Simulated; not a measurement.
# Tl2ScF6Na, PBE: a self-consistent calculation at fixed positions

Program: an electronic-structure code (development build), plane waves with its own PAW datasets. The cell is a known structure type with other elements put in, at an estimated volume. It was generated, and needn't be a real material.

## Input

Lengths are in Å, energies in eV and positions fractional. Keys for the starting density, mixing and convergence are left out.

```yaml
crystal:
  lattice:
    - [0.0, 4.072397, 4.072397]
    - [4.072397, 0.0, 4.072397]
    - [4.072397, 4.072397, 0.0]
  atoms:
    - { symbol: Tl, position: [0.25, 0.25, 0.25] }
    - { symbol: Tl, position: [0.75, 0.75, 0.75] }
    - { symbol: Sc, position: [0.0, 0.0, 0.0] }
    - { symbol: F, position: [0.7658, 0.2342, 0.2342] }
    - { symbol: F, position: [0.2342, 0.7658, 0.2342] }
    - { symbol: F, position: [0.2342, 0.7658, 0.7658] }
    - { symbol: F, position: [0.7658, 0.2342, 0.7658] }
    - { symbol: F, position: [0.2342, 0.2342, 0.7658] }
    - { symbol: F, position: [0.7658, 0.7658, 0.2342] }
    - { symbol: Na, position: [0.5, 0.5, 0.5] }
kpoints:
  mp_grid: { grid: [4, 4, 4], shift: [0.0, 0.0, 0.0] }
magnetization:
  spin_polarized: false
scf:
  occupations: { method: fermi_dirac, width: 0.0636 }
  lower_state_search: "off"
hamiltonian:
  pseudopotentials: { kind: paw }
  xc: pbe
basis:
  ecutwfc: 420
```

## Result

- Free energy: -31371.3408 eV per cell, -3137.1341 eV per atom (its zero depends on the PAW datasets)
- Energy extrapolated to zero smearing: -31371.3408 eV per cell
- Valence electrons: 88
- k-points at the start of the run: 8
- Spin: not polarised

Electrons near each atom are the smooth valence density's integral over a sphere (radii in Å: Tl 1.40, Sc 1.40, F 0.96, Na 1.40). The spheres may overlap, only waves up to 11 Å⁻¹ are summed, and the values aren't ionic charges.

| Atom | Electrons |
|---|---|
| Tl 1 | 11.15 |
| Tl 2 | 11.15 |
| Sc 3 | 11.20 |
| F 4 | 6.76 |
| F 5 | 6.76 |
| F 6 | 6.76 |
| F 7 | 6.76 |
| F 8 | 6.76 |
| F 9 | 6.76 |
| Na 10 | 8.75 |

Long-wave Fourier components of the smooth valence density, as its integral over the cell times exp(-iG·r), in electrons:

| h k l | d, Å | Re | Im |
|---|---|---|---|
| 0 0 1 | 4.702 | 4.42 | 0.00 |
| 0 1 0 | 4.702 | 4.42 | 0.00 |
| 1 0 0 | 4.702 | 4.42 | 0.00 |
| 1 1 1 | 4.702 | 4.42 | 0.00 |
| 0 1 1 | 4.072 | 9.97 | 0.00 |
| 1 0 1 | 4.072 | 9.97 | 0.00 |
| 1 1 0 | 4.072 | 9.97 | 0.00 |
| 0 1 -1 | 2.880 | 15.6 | 0.00 |
| 1 0 -1 | 2.880 | 15.6 | 0.00 |
| 1 1 2 | 2.880 | 15.6 | 0.00 |
| 1 2 1 | 2.880 | 15.6 | 0.00 |
| 1 -1 0 | 2.880 | 15.6 | 0.00 |
| 2 1 1 | 2.880 | 15.6 | 0.00 |
| 0 1 2 | 2.456 | -1.74 | 0.00 |

This state isn't known to be the ground state.
